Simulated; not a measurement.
# Co2Sc6C8, a composed functional: a self-consistent calculation at fixed positions

Program: an electronic-structure code (development build), plane waves with its own PAW datasets. The cell is a slab in vacuum. It was generated, and needn't be a real material.

## Input

Lengths are in Å, energies in eV and positions fractional. Keys for the starting density, mixing and convergence are left out.

```yaml
crystal:
  lattice:
    - [3.49345, 0.0, 0.0]
    - [1.874503, 6.393655, 0.0]
    - [0.0, 0.0, 24.36732266]
  atoms:
    - { symbol: Co, position: [0.437023, 0.156997, 0.44850366] }
    - { symbol: Co, position: [0.295868, 0.401202, 0.61386424] }
    - { symbol: Sc, position: [0.973893, 0.078541, 0.35645154] }
    - { symbol: Sc, position: [0.807857, 0.305136, 0.53528127] }
    - { symbol: Sc, position: [0.811686, 0.474141, 0.41906782] }
    - { symbol: Sc, position: [0.590901, 0.752534, 0.57814487] }
    - { symbol: Sc, position: [0.103909, 0.83348, 0.47859925] }
    - { symbol: Sc, position: [0.932217, 0.102104, 0.65117218] }
    - { symbol: C, position: [0.619817, 0.787625, 0.34882782] }
    - { symbol: C, position: [0.477038, 0.038576, 0.51896271] }
    - { symbol: C, position: [0.552912, 0.895826, 0.41888844] }
    - { symbol: C, position: [0.431552, 0.131626, 0.57756274] }
    - { symbol: C, position: [0.328458, 0.307115, 0.37197495] }
    - { symbol: C, position: [0.266914, 0.533363, 0.53428519] }
    - { symbol: C, position: [0.245339, 0.461147, 0.4831157] }
    - { symbol: C, position: [0.122428, 0.74175, 0.6433044] }
kpoints:
  mp_grid: { grid: [5, 3, 1], shift: [0.5, 0.5, 0.0] }
magnetization:
  spin_polarized: false
scf:
  occupations: { method: fermi_dirac, width: 0.01 }
  lower_state_search: "off"
hamiltonian:
  pseudopotentials: { kind: paw }
  xc: { exchange: r2scan, correlation: pbesol }
efield:
  axis: 3
  dipole_correction: true
basis:
  ecutwfc: 500
```

## Result

- Free energy: -25151.1189 eV per cell, -1571.9449 eV per atom (its zero depends on the PAW datasets)
- Energy extrapolated to zero smearing: -25151.1173 eV per cell
- Valence electrons: 132
- k-points at the start of the run: 8
- Spin: not polarised

Electrons near each atom are the smooth valence density's integral over a sphere (radii in Å: Co 1.39, Sc 1.40, C 1.06). The spheres may overlap, only waves up to 11 Å⁻¹ are summed, and the values aren't ionic charges.

| Atom | Electrons |
|---|---|
| Co 1 | 17.68 |
| Co 2 | 16.93 |
| Sc 3 | 9.51 |
| Sc 4 | 10.12 |
| Sc 5 | 9.79 |
| Sc 6 | 9.74 |
| Sc 7 | 9.81 |
| Sc 8 | 9.46 |
| C 9 | 3.29 |
| C 10 | 4.09 |
| C 11 | 3.84 |
| C 12 | 4.04 |
| C 13 | 3.66 |
| C 14 | 4.38 |
| C 15 | 4.37 |
| C 16 | 3.44 |

Long-wave Fourier components of the smooth valence density, as its integral over the cell times exp(-iG·r), in electrons:

| h k l | d, Å | Re | Im |
|---|---|---|---|
| 0 0 1 | 24.367 | -109 | 4.62 |
| 0 0 2 | 12.184 | 53.8 | -5.55 |
| 0 0 3 | 8.122 | -0.90 | 1.53 |
| 0 1 0 | 6.394 | 4.84 | -22.7 |
| 0 1 1 | 6.184 | -1.91 | 10.0 |
| 0 1 -1 | 6.184 | -2.58 | 26.8 |
| 0 0 4 | 6.092 | -24.3 | 5.67 |
| 0 1 2 | 5.662 | -1.30 | 5.21 |
| 0 1 -2 | 5.662 | -3.28 | -21.3 |
| 0 1 3 | 5.024 | -1.36 | -15.4 |
| 0 1 -3 | 5.024 | 6.38 | 10.4 |
| 0 0 5 | 4.873 | 19.9 | -12.6 |
| 0 1 4 | 4.410 | 10.4 | 16.2 |
| 0 1 -4 | 4.410 | -2.59 | -0.41 |

This state isn't known to be the ground state.
